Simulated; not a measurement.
# TbRu3B2, PBE +U: a self-consistent calculation at fixed positions

Program: an electronic-structure code (development build), plane waves with its own PAW datasets. The cell is strained, with displaced atoms. It was generated, and needn't be a real material.

## Input

Lengths are in Å, energies in eV and positions fractional. Keys for the starting density, mixing and convergence are left out.

```yaml
crystal:
  lattice:
    - [5.684378, -0.007795, 0.006665]
    - [-2.84894, 4.93785, 0.004492]
    - [0.003651, 0.004949, 3.117657]
  atoms:
    - { symbol: Tb, position: [0.021005, 0.99834, 0.02473] }
    - { symbol: Ru, position: [0.509235, 0.995634, 0.512914] }
    - { symbol: Ru, position: [0.493414, 0.504695, 0.525082] }
    - { symbol: Ru, position: [0.996201, 0.491563, 0.486175] }
    - { symbol: B, position: [0.31545, 0.632537, 0.964096] }
    - { symbol: B, position: [0.655463, 0.322207, 0.015859] }
kpoints:
  mp_grid: { grid: [4, 4, 6], shift: [0.5, 0.0, 0.5] }
magnetization:
  spin_polarized: true
scf:
  occupations: { method: gaussian, width: 0.0852 }
hamiltonian:
  pseudopotentials: { kind: paw }
  xc: pbe
  hubbard:
    projectors: all-electron-ortho-atomic
    sites:
      - { species: Ru, l: d, u: 3.33, j: 0.8 }
      - { species: Tb, l: f, u: 6.65, j: 0.95 }
basis:
  ecutwfc: 420
```

## Result

- Free energy: -27885.9691 eV per cell, -4647.6615 eV per atom (its zero depends on the PAW datasets)
- Energy extrapolated to zero smearing: -27885.9653 eV per cell
- Valence electrons: 73
- k-points at the start of the run: 48
- Spin: collinear
- Total spin moment of the cell: about 4.5 μB

Electrons near each atom are the smooth valence density's integral over a sphere (radii in Å: Tb 1.40, Ru 1.40, B 1.15). The spheres may overlap, only waves up to 11 Å⁻¹ are summed, and the values aren't ionic charges. The spin moments are the program's own, from other spheres that don't overlap.

| Atom | Electrons | Spin moment, μB |
|---|---|---|
| Tb 1 | 16.67 | 6.20 |
| Ru 2 | 15.22 | -0.79 |
| Ru 3 | 15.38 | -0.35 |
| Ru 4 | 15.33 | -0.38 |
| B 5 | 2.99 | 0.02 |
| B 6 | 2.84 | 0.03 |

Long-wave Fourier components of the smooth valence density, as its integral over the cell times exp(-iG·r), in electrons:

| h k l | d, Å | Re | Im |
|---|---|---|---|
| 0 1 0 | 4.934 | -0.42 | -0.15 |
| 1 -1 0 | 4.931 | -0.04 | 0.38 |
| 1 0 0 | 4.920 | -0.12 | -1.69 |
| 0 0 1 | 3.118 | -15.3 | -0.10 |
| 1 -2 0 | 2.850 | 3.99 | -2.84 |
| 1 1 0 | 2.844 | 3.95 | -1.06 |
| 2 -1 0 | 2.842 | 3.62 | -5.18 |
| 0 1 1 | 2.639 | 17.0 | -1.74 |
| 1 0 1 | 2.638 | 17.6 | -6.15 |
| 1 -1 1 | 2.636 | 16.9 | -3.20 |
| 1 -1 -1 | 2.635 | 18.3 | -2.74 |
| 0 1 -1 | 2.632 | 17.7 | 1.53 |
| 1 0 -1 | 2.629 | 17.2 | 2.64 |
| 0 2 0 | 2.467 | 32.3 | 0.75 |

This state isn't known to be the ground state. An open f shell has many self-consistent states, and a run often ends in a higher one.
